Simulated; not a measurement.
# Cd2Yb4Se8, PBE: a self-consistent calculation at fixed positions

Program: an electronic-structure code (development build), plane waves with its own PAW datasets. The cell is a slab in vacuum. It was generated, and needn't be a real material.

## Input

Lengths are in Å, energies in eV and positions fractional. Keys for the starting density, mixing and convergence are left out.

```yaml
crystal:
  lattice:
    - [7.955755, 0.0, 0.0]
    - [3.975242, -7.326145, 0.0]
    - [0.0, 0.0, 22.09692037]
  atoms:
    - { symbol: Cd, position: [0.123801, 0.205839, 0.50656581] }
    - { symbol: Cd, position: [0.47093, 0.483882, 0.5813711] }
    - { symbol: Yb, position: [0.640439, 0.69308, 0.39589793] }
    - { symbol: Yb, position: [0.820518, 0.821498, 0.54021811] }
    - { symbol: Yb, position: [0.158765, 0.633786, 0.38466899] }
    - { symbol: Yb, position: [0.648066, 0.194325, 0.39173437] }
    - { symbol: Se, position: [0.614191, 0.710896, 0.61189671] }
    - { symbol: Se, position: [0.102496, 0.196844, 0.6080271] }
    - { symbol: Se, position: [0.137035, 0.689894, 0.61533101] }
    - { symbol: Se, position: [0.994716, 0.507673, 0.45863578] }
    - { symbol: Se, position: [0.462705, 0.517103, 0.45864381] }
    - { symbol: Se, position: [0.990869, 0.004709, 0.48341721] }
    - { symbol: Se, position: [0.621092, 0.223523, 0.61038918] }
    - { symbol: Se, position: [0.502347, 0.020471, 0.46378161] }
kpoints:
  mp_grid: { grid: [3, 3, 1], shift: [0.0, 0.5, 0.0] }
magnetization:
  spin_polarized: false
scf:
  occupations: { method: fermi_dirac, width: 0.0245 }
  lower_state_search: "off"
hamiltonian:
  pseudopotentials: { kind: paw }
  xc: pbe
efield:
  axis: 3
  dipole_correction: true
basis:
  ecutwfc: 420
```

## Result

- Free energy: -115443.9906 eV per cell, -8245.9993 eV per atom (its zero depends on the PAW datasets)
- Energy extrapolated to zero smearing: -115443.9732 eV per cell
- Valence electrons: 264
- k-points at the start of the run: 5
- Spin: not polarised

Electrons near each atom are the smooth valence density's integral over a sphere (radii in Å: Cd 1.40, Yb 1.40, Se 1.40). The spheres may overlap, only waves up to 11 Å⁻¹ are summed, and the values aren't ionic charges.

| Atom | Electrons |
|---|---|
| Cd 1 | 19.09 |
| Cd 2 | 19.32 |
| Yb 3 | 22.02 |
| Yb 4 | 22.01 |
| Yb 5 | 22.11 |
| Yb 6 | 22.02 |
| Se 7 | 14.79 |
| Se 8 | 14.86 |
| Se 9 | 14.86 |
| Se 10 | 15.22 |
| Se 11 | 15.11 |
| Se 12 | 15.04 |
| Se 13 | 15.39 |
| Se 14 | 15.08 |

Long-wave Fourier components of the smooth valence density, as its integral over the cell times exp(-iG·r), in electrons:

| h k l | d, Å | Re | Im |
|---|---|---|---|
| 0 0 1 | 22.097 | -226 | -0.94 |
| 0 0 2 | 11.049 | 130 | 2.89 |
| 0 0 3 | 7.366 | -21.4 | -6.45 |
| 0 1 0 | 7.326 | -20.3 | 16.1 |
| 1 0 0 | 6.993 | -10.7 | 17.6 |
| 1 1 0 | 6.991 | 5.81 | 29.3 |
| 0 1 1 | 6.954 | 20.2 | -6.83 |
| 0 1 -1 | 6.954 | 6.64 | -16.1 |
| 1 0 1 | 6.667 | 11.4 | -10.4 |
| 1 0 -1 | 6.667 | -0.32 | -19.0 |
| 1 1 1 | 6.665 | 8.30 | -17.9 |
| 1 1 -1 | 6.665 | -11.1 | -27.0 |
| 0 1 2 | 6.106 | -5.66 | -7.08 |
| 0 1 -2 | 6.106 | 13.3 | 7.24 |

This state isn't known to be the ground state.
